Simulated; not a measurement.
# NiCl2, r2SCAN: a self-consistent calculation at fixed positions

Program: an electronic-structure code (development build), plane waves with its own PAW datasets. The system is an isolated atom, molecule or cluster in a periodic box.

## Input

Lengths are in Å, energies in eV and positions fractional. Keys for the starting density, mixing and convergence are left out.

```yaml
crystal:
  lattice:
    - [13.51916, 0.0, 0.0]
    - [0.0, 13.51916, 0.0]
    - [0.0, 0.0, 13.51916]
  atoms:
    - { symbol: Ni, position: [0.5, 0.5, 0.5], spin: 2 }
    - { symbol: Cl, position: [0.625583309, 0.5, 0.587120974] }
    - { symbol: Cl, position: [0.374416691, 0.5, 0.587120974] }
kpoints:
  mp_grid: { grid: [1, 1, 1], shift: [0.0, 0.0, 0.0] }
magnetization:
  spin_polarized: true
scf:
  occupations: { method: gaussian, width: 0.0543 }
hamiltonian:
  pseudopotentials: { kind: paw }
  xc: r2scan
basis:
  ecutwfc: 500
```

## Result

- Free energy: -8012.6018 eV per cell, -2670.8673 eV per atom (its zero depends on the PAW datasets)
- Energy extrapolated to zero smearing: -8012.6018 eV per cell
- Valence electrons: 32
- k-points at the start of the run: 1 (the crystal's symmetry wasn't imposed)
- Spin: collinear
- Total spin moment of the cell: about 2.0 μB

Electrons near each atom are the smooth valence density's integral over a sphere (radii in Å: Ni 1.38, Cl 1.28). The spheres may overlap, only waves up to 11 Å⁻¹ are summed, and the values aren't ionic charges. The spin moments are the program's own, from other spheres that don't overlap.

| Atom | Electrons | Spin moment, μB |
|---|---|---|
| Ni 1 | 17.43 | 1.46 |
| Cl 2 | 6.25 | 0.12 |
| Cl 3 | 6.24 | 0.16 |

Long-wave Fourier components of the smooth valence density, as its integral over the cell times exp(-iG·r), in electrons:

| h k l | d, Å | Re | Im |
|---|---|---|---|
| 0 0 1 | 13.519 | -29.2 | 7.30 |
| 0 1 0 | 13.519 | -31.2 | 0.00 |
| 1 0 0 | 13.519 | -27.1 | 0.02 |
| 0 1 1 | 9.559 | 28.5 | -7.03 |
| 0 1 -1 | 9.559 | 28.5 | 7.03 |
| 1 0 1 | 9.559 | 25.1 | -5.03 |
| 1 0 -1 | 9.559 | 25.1 | 4.99 |
| 1 1 0 | 9.559 | 26.5 | -0.02 |
| 1 -1 0 | 9.559 | 26.5 | -0.02 |
| 1 1 1 | 7.805 | -24.5 | 4.84 |
| 1 1 -1 | 7.805 | -24.6 | -4.81 |
| 1 -1 1 | 7.805 | -24.5 | 4.84 |
| 1 -1 -1 | 7.805 | -24.6 | -4.81 |
| 0 0 2 | 6.760 | 22.3 | -11.2 |

This state isn't known to be the ground state.
